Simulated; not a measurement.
# In4Ni2S8, r2SCAN: a self-consistent calculation at fixed positions

Program: an electronic-structure code (development build), plane waves with its own PAW datasets. The cell matches entry 1538642 of the Crystallography Open Database, at 0.981 times its volume per atom.

## Input

Lengths are in Å, energies in eV and positions fractional. Keys for the starting density, mixing and convergence are left out.

```yaml
crystal:
  lattice:
    - [0.0, 5.226978, 5.226978]
    - [5.226978, 0.0, 5.226978]
    - [5.226978, 5.226978, 0.0]
  atoms:
    - { symbol: In, position: [0.625, 0.625, 0.625] }
    - { symbol: In, position: [0.125, 0.625, 0.625] }
    - { symbol: In, position: [0.625, 0.625, 0.125] }
    - { symbol: In, position: [0.625, 0.125, 0.625] }
    - { symbol: Ni, position: [0.0, 0.0, 0.0] }
    - { symbol: Ni, position: [0.25, 0.25, 0.25] }
    - { symbol: S, position: [0.384, 0.384, 0.384] }
    - { symbol: S, position: [0.402, 0.866, 0.866] }
    - { symbol: S, position: [0.384, 0.384, 0.848] }
    - { symbol: S, position: [0.866, 0.402, 0.866] }
    - { symbol: S, position: [0.848, 0.384, 0.384] }
    - { symbol: S, position: [0.866, 0.866, 0.866] }
    - { symbol: S, position: [0.384, 0.848, 0.384] }
    - { symbol: S, position: [0.866, 0.866, 0.402] }
kpoints:
  mp_grid: { grid: [3, 3, 3], shift: [0.0, 0.0, 0.0] }
magnetization:
  spin_polarized: false
scf:
  occupations: { method: fermi_dirac }
  lower_state_search: "off"
hamiltonian:
  pseudopotentials: { kind: paw }
  xc: r2scan
basis:
  ecutwfc: 500
```

## Result

- Free energy: -41390.4058 eV per cell, -2956.4576 eV per atom (its zero depends on the PAW datasets)
- Energy extrapolated to zero smearing: -41390.1907 eV per cell
- Valence electrons: 136
- k-points at the start of the run: 4
- Spin: not polarised

Electrons near each atom are the smooth valence density's integral over a sphere (radii in Å: In 1.40, Ni 1.38, S 1.32). The spheres may overlap, only waves up to 11 Å⁻¹ are summed, and the values aren't ionic charges.

| Atom | Electrons |
|---|---|
| In 1 | 11.63 |
| In 2 | 11.63 |
| In 3 | 11.63 |
| In 4 | 11.63 |
| Ni 5 | 17.20 |
| Ni 6 | 17.20 |
| S 7 | 5.45 |
| S 8 | 5.45 |
| S 9 | 5.45 |
| S 10 | 5.45 |
| S 11 | 5.45 |
| S 12 | 5.45 |
| S 13 | 5.45 |
| S 14 | 5.45 |

Long-wave Fourier components of the smooth valence density, as its integral over the cell times exp(-iG·r), in electrons:

| h k l | d, Å | Re | Im |
|---|---|---|---|
| 0 0 1 | 6.036 | -1.32 | 1.32 |
| 0 1 0 | 6.036 | -1.32 | 1.32 |
| 1 0 0 | 6.036 | -1.32 | 1.32 |
| 1 1 1 | 6.036 | -1.32 | -1.32 |
| 0 1 -1 | 3.696 | 29.7 | 0.00 |
| 1 0 -1 | 3.696 | 29.7 | 0.00 |
| 1 1 2 | 3.696 | 29.7 | 0.00 |
| 1 -1 0 | 3.696 | 29.7 | 0.00 |
| 1 2 1 | 3.696 | 29.7 | 0.00 |
| 2 1 1 | 3.696 | 29.7 | 0.00 |
| 0 1 2 | 3.152 | 24.5 | 24.5 |
| 0 2 1 | 3.152 | 24.5 | 24.5 |
| 1 0 2 | 3.152 | 24.5 | 24.5 |
| 1 1 -1 | 3.152 | 24.5 | -24.5 |

This state isn't known to be the ground state.
